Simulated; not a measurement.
# H12ClBi4S3, r2SCAN: a self-consistent calculation at fixed positions

Program: an electronic-structure code (development build), plane waves with its own PAW datasets. The cell is a stack of two films. It was generated, and needn't be a real material.

## Input

Lengths are in Å, energies in eV and positions fractional. Keys for the starting density, mixing and convergence are left out.

```yaml
crystal:
  lattice:
    - [4.120317, -0.023077, 0.00117]
    - [-2.040172, -3.433049, 0.000296]
    - [0.005072, -0.00441, 17.480456]
  atoms:
    - { symbol: H, position: [0.62807, 0.860361, 0.139245] }
    - { symbol: H, position: [0.41008, 0.08475, 0.084948] }
    - { symbol: H, position: [0.19426, 0.649924, 0.028946] }
    - { symbol: H, position: [0.419125, 0.420214, 0.083536] }
    - { symbol: H, position: [0.744108, 0.080048, 0.085058] }
    - { symbol: H, position: [0.525043, 0.644299, 0.028844] }
    - { symbol: H, position: [0.085312, 0.421076, 0.08381] }
    - { symbol: H, position: [0.305744, 0.865991, 0.140933] }
    - { symbol: H, position: [0.518833, 0.970403, 0.027554] }
    - { symbol: H, position: [0.747974, 0.752549, 0.085572] }
    - { symbol: H, position: [0.306684, 0.532227, 0.140165] }
    - { symbol: H, position: [0.085106, 0.753073, 0.083959] }
    - { symbol: Cl, position: [0.408082, 0.749931, 0.08381] }
    - { symbol: Bi, position: [0.235239, 0.094166, 0.461778] }
    - { symbol: Bi, position: [0.567894, 0.755279, 0.567015] }
    - { symbol: Bi, position: [0.23637, 0.085294, 0.805075] }
    - { symbol: Bi, position: [0.559719, 0.754133, 0.224909] }
    - { symbol: S, position: [0.908912, 0.428812, 0.316607] }
    - { symbol: S, position: [0.902403, 0.426946, 0.713932] }
    - { symbol: S, position: [0.563016, 0.764215, 0.914572] }
kpoints:
  mp_grid: { grid: [5, 5, 1], shift: [0.5, 0.5, 0.5] }
magnetization:
  spin_polarized: false
scf:
  occupations: { method: fermi_dirac, width: 0.0126 }
  lower_state_search: "off"
hamiltonian:
  pseudopotentials: { kind: paw }
  xc: r2scan
basis:
  ecutwfc: 500
```

## Result

- Free energy: -53600.4858 eV per cell, -2680.0243 eV per atom (its zero depends on the PAW datasets)
- Energy extrapolated to zero smearing: -53600.4841 eV per cell
- Valence electrons: 97
- k-points at the start of the run: 13
- Spin: not polarised

Electrons near each atom are the smooth valence density's integral over a sphere (radii in Å: H 0.66, Cl 1.28, Bi 1.40, S 1.32). The spheres may overlap, only waves up to 11 Å⁻¹ are summed, and the values aren't ionic charges.

| Atom | Electrons |
|---|---|
| H 1 | 1.21 |
| H 2 | 0.89 |
| H 3 | 0.97 |
| H 4 | 0.88 |
| H 5 | 0.88 |
| H 6 | 0.95 |
| H 7 | 0.91 |
| H 8 | 1.01 |
| H 9 | 0.94 |
| H 10 | 0.84 |
| H 11 | 1.10 |
| H 12 | 0.89 |
| Cl 13 | 10.50 |
| Bi 14 | 12.83 |
| Bi 15 | 12.82 |
| Bi 16 | 12.55 |
| Bi 17 | 13.14 |
| S 18 | 5.16 |
| S 19 | 5.21 |
| S 20 | 5.18 |

Long-wave Fourier components of the smooth valence density, as its integral over the cell times exp(-iG·r), in electrons:

| h k l | d, Å | Re | Im |
|---|---|---|---|
| 0 0 1 | 17.480 | -3.22 | -4.03 |
| 0 0 2 | 8.740 | -0.12 | -7.09 |
| 0 0 3 | 5.827 | -21.8 | -2.56 |
| 0 0 4 | 4.370 | 9.77 | -12.2 |
| 1 0 0 | 3.554 | -18.6 | -9.73 |
| 1 -1 0 | 3.518 | 8.62 | 10.4 |
| 0 0 5 | 3.496 | 0.78 | -7.39 |
| 1 0 1 | 3.483 | 1.92 | 6.59 |
| 1 0 -1 | 3.482 | -8.66 | -6.93 |
| 1 -1 1 | 3.449 | 4.82 | 9.42 |
| 1 -1 -1 | 3.449 | -18.1 | 1.73 |
| 0 1 0 | 3.444 | 10.3 | 15.5 |
| 0 1 1 | 3.380 | 7.13 | 10.7 |
| 0 1 -1 | 3.379 | -12.7 | 0.57 |

This state isn't known to be the ground state.
